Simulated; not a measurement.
# NaBr, r2SCAN: a self-consistent calculation at fixed positions

Program: an electronic-structure code (development build), plane waves with its own PAW datasets. The cell matches entry 9007466 of the Crystallography Open Database, at 1.024 times its volume per atom.

## Input

Lengths are in Å, energies in eV and positions fractional. Keys for the starting density, mixing and convergence are left out.

```yaml
crystal:
  lattice:
    - [0.0, 3.023343, 3.023343]
    - [3.023343, 0.0, 3.023343]
    - [3.023343, 3.023343, 0.0]
  atoms:
    - { symbol: Na, position: [0.0, 0.0, 0.0] }
    - { symbol: Br, position: [0.5, 0.5, 0.5] }
kpoints:
  mp_grid: { grid: [5, 5, 5], shift: [0.0, 0.0, 0.0] }
magnetization:
  spin_polarized: false
scf:
  occupations: { method: fermi_dirac }
  lower_state_search: "off"
hamiltonian:
  pseudopotentials: { kind: paw }
  xc: r2scan
basis:
  ecutwfc: 500
```

## Result

- Free energy: -4285.0780 eV per cell, -2142.5390 eV per atom (its zero depends on the PAW datasets)
- Energy extrapolated to zero smearing: -4285.0780 eV per cell
- Valence electrons: 16
- k-points at the start of the run: 10
- Spin: not polarised

Electrons near each atom are the smooth valence density's integral over a sphere (radii in Å: Na 1.40, Br 1.40). The spheres may overlap, only waves up to 11 Å⁻¹ are summed, and the values aren't ionic charges.

| Atom | Electrons |
|---|---|
| Na 1 | 8.19 |
| Br 2 | 6.13 |

Long-wave Fourier components of the smooth valence density, as its integral over the cell times exp(-iG·r), in electrons:

| h k l | d, Å | Re | Im |
|---|---|---|---|
| 1 1 1 | 3.491 | 3.30 | 0.00 |
| 0 0 1 | 3.491 | 3.30 | 0.00 |
| 0 1 0 | 3.491 | 3.30 | 0.00 |
| 1 0 0 | 3.491 | 3.30 | 0.00 |
| 0 1 1 | 3.023 | 9.60 | 0.00 |
| 1 0 1 | 3.023 | 9.60 | 0.00 |
| 1 1 0 | 3.023 | 9.60 | 0.00 |
| 1 1 2 | 2.138 | 6.65 | 0.00 |
| 1 2 1 | 2.138 | 6.65 | 0.00 |
| 1 -1 0 | 2.138 | 6.65 | 0.00 |
| 2 1 1 | 2.138 | 6.65 | 0.00 |
| 0 1 -1 | 2.138 | 6.65 | 0.00 |
| 1 0 -1 | 2.138 | 6.65 | 0.00 |
| 0 1 2 | 1.823 | 4.60 | 0.00 |

This state isn't known to be the ground state.
